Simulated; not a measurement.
# Cs2Au2Te2, a composed functional: a self-consistent calculation at fixed positions

Program: an electronic-structure code (development build), plane waves with its own PAW datasets. The cell is strained, with displaced atoms. It was generated, and needn't be a real material.

## Input

Lengths are in Å, energies in eV and positions fractional. Keys for the starting density, mixing and convergence are left out.

```yaml
crystal:
  lattice:
    - [6.185998, -0.001245, 0.019934]
    - [-0.001067, 5.268621, 0.004426]
    - [0.023018, 0.005959, 7.097651]
  atoms:
    - { symbol: Cs, position: [0.252305, 0.488789, 0.740687] }
    - { symbol: Cs, position: [0.739153, 0.505317, 0.304703] }
    - { symbol: Au, position: [0.996227, 0.999427, 0.99833] }
    - { symbol: Au, position: [0.516275, 0.975695, 0.977499] }
    - { symbol: Te, position: [0.267253, 0.014324, 0.311033] }
    - { symbol: Te, position: [0.786353, 0.984424, 0.718523] }
kpoints:
  mp_grid: { grid: [3, 4, 3], shift: [0.0, 0.0, 0.0] }
magnetization:
  spin_polarized: false
scf:
  occupations: { method: gaussian, width: 0.238 }
  lower_state_search: "off"
hamiltonian:
  pseudopotentials: { kind: paw }
  xc: { exchange: pbe, correlation: none }
basis:
  ecutwfc: 420
```

## Result

- Free energy: -51024.4478 eV per cell, -8504.0746 eV per atom (its zero depends on the PAW datasets)
- Energy extrapolated to zero smearing: -51024.4478 eV per cell
- Valence electrons: 88
- k-points at the start of the run: 19
- Spin: not polarised

Electrons near each atom are the smooth valence density's integral over a sphere (radii in Å: Cs 1.40, Au 1.40, Te 1.40). The spheres may overlap, only waves up to 11 Å⁻¹ are summed, and the values aren't ionic charges.

| Atom | Electrons |
|---|---|
| Cs 1 | 6.67 |
| Cs 2 | 6.67 |
| Au 3 | 17.97 |
| Au 4 | 17.89 |
| Te 5 | 14.10 |
| Te 6 | 14.38 |

Long-wave Fourier components of the smooth valence density, as the integral over the cell of the density times exp(-iG·r), in electrons:

| h k l | d, Å | Re | Im |
|---|---|---|---|
| 0 0 1 | 7.098 | 23.4 | 3.73 |
| 1 0 0 | 6.186 | 1.17 | 1.76 |
| 0 1 0 | 5.269 | 46.3 | 2.39 |
| 1 0 1 | 4.678 | -13.1 | 5.03 |
| 1 0 -1 | 4.649 | 13.6 | 0.36 |
| 0 1 1 | 4.234 | 22.3 | 4.95 |
| 0 1 -1 | 4.227 | 26.2 | -0.14 |
| 1 -1 0 | 4.012 | 4.80 | 3.28 |
| 1 1 0 | 4.010 | -0.88 | -0.21 |
| 0 0 2 | 3.549 | 1.31 | 9.47 |
| 1 1 1 | 3.500 | -26.7 | 3.82 |
| 1 -1 1 | 3.497 | -27.8 | 8.44 |
| 1 -1 -1 | 3.488 | 27.3 | 4.84 |
| 1 1 -1 | 3.483 | 27.8 | 1.36 |

This state isn't known to be the ground state.
